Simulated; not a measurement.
# Sb2CrCdBr2S4, r2SCAN: a self-consistent calculation at fixed positions

Program: an electronic-structure code (development build), plane waves with its own PAW datasets. The cell is a crystal's, with a point defect. It was generated, and needn't be a real material.

## Input

Lengths are in Å, energies in eV and positions fractional. Keys for the starting density, mixing and convergence are left out.

```yaml
crystal:
  lattice:
    - [-0.00565, 3.841795, 0.009275]
    - [6.351358, -1.930195, 0.020525]
    - [0.146094, -0.023059, -9.375113]
  atoms:
    - { symbol: Sb, position: [0.222589, 0.589971, 0.290741] }
    - { symbol: Sb, position: [0.773307, 0.45847, 0.669074] }
    - { symbol: Cr, position: [0.983621, 0.974545, 0.998605] }
    - { symbol: Cd, position: [0.977026, 0.961695, 0.50388] }
    - { symbol: Br, position: [0.287979, 0.705511, 0.928795] }
    - { symbol: Br, position: [0.651763, 0.27911, 0.083709] }
    - { symbol: S, position: [0.40968, 0.688956, 0.549564] }
    - { symbol: S, position: [0.675554, 0.268023, 0.479754] }
    - { symbol: S, position: [0.915983, 0.846549, 0.246385] }
    - { symbol: S, position: [0.093399, 0.154647, 0.711069] }
kpoints:
  mp_grid: { grid: [5, 3, 2], shift: [0.0, 0.5, 0.5] }
magnetization:
  spin_polarized: false
scf:
  occupations: { method: fermi_dirac, width: 0.0164 }
  lower_state_search: "off"
hamiltonian:
  pseudopotentials: { kind: paw }
  xc: r2scan
basis:
  ecutwfc: 500
```

## Result

- Free energy: -33858.3582 eV per cell, -3385.8358 eV per atom (its zero depends on the PAW datasets)
- Energy extrapolated to zero smearing: -33858.3582 eV per cell
- Valence electrons: 102
- k-points at the start of the run: 15
- Spin: not polarised

Electrons near each atom are the smooth valence density's integral over a sphere (radii in Å: Sb 1.40, Cr 1.40, Cd 1.40, Br 1.40, S 1.32). The spheres may overlap, only waves up to 11 Å⁻¹ are summed, and the values aren't ionic charges.

| Atom | Electrons |
|---|---|
| Sb 1 | 12.96 |
| Sb 2 | 13.21 |
| Cr 3 | 12.83 |
| Cd 4 | 18.93 |
| Br 5 | 6.11 |
| Br 6 | 6.06 |
| S 7 | 5.50 |
| S 8 | 5.60 |
| S 9 | 5.46 |
| S 10 | 5.39 |

Long-wave Fourier components of the smooth valence density, as its integral over the cell times exp(-iG·r), in electrons:

| h k l | d, Å | Re | Im |
|---|---|---|---|
| 0 0 1 | 9.376 | -16.6 | -0.29 |
| 0 1 0 | 6.348 | 7.09 | 9.13 |
| 0 1 1 | 5.285 | 12.5 | -1.15 |
| 0 1 -1 | 5.228 | -6.79 | -0.23 |
| 0 0 2 | 4.688 | 17.0 | -8.84 |
| 0 1 2 | 3.792 | 22.0 | 4.32 |
| 0 1 -2 | 3.750 | 41.2 | -1.68 |
| 1 -1 0 | 3.680 | 11.3 | -3.45 |
| 1 0 0 | 3.674 | 26.7 | 3.78 |
| 1 -1 -1 | 3.435 | -12.4 | -2.29 |
| 1 0 -1 | 3.422 | 5.94 | -4.60 |
| 1 0 1 | 3.419 | -15.2 | -4.71 |
| 1 -1 1 | 3.416 | 5.76 | 4.45 |
| 0 2 0 | 3.174 | 20.7 | 3.98 |

This state isn't known to be the ground state.
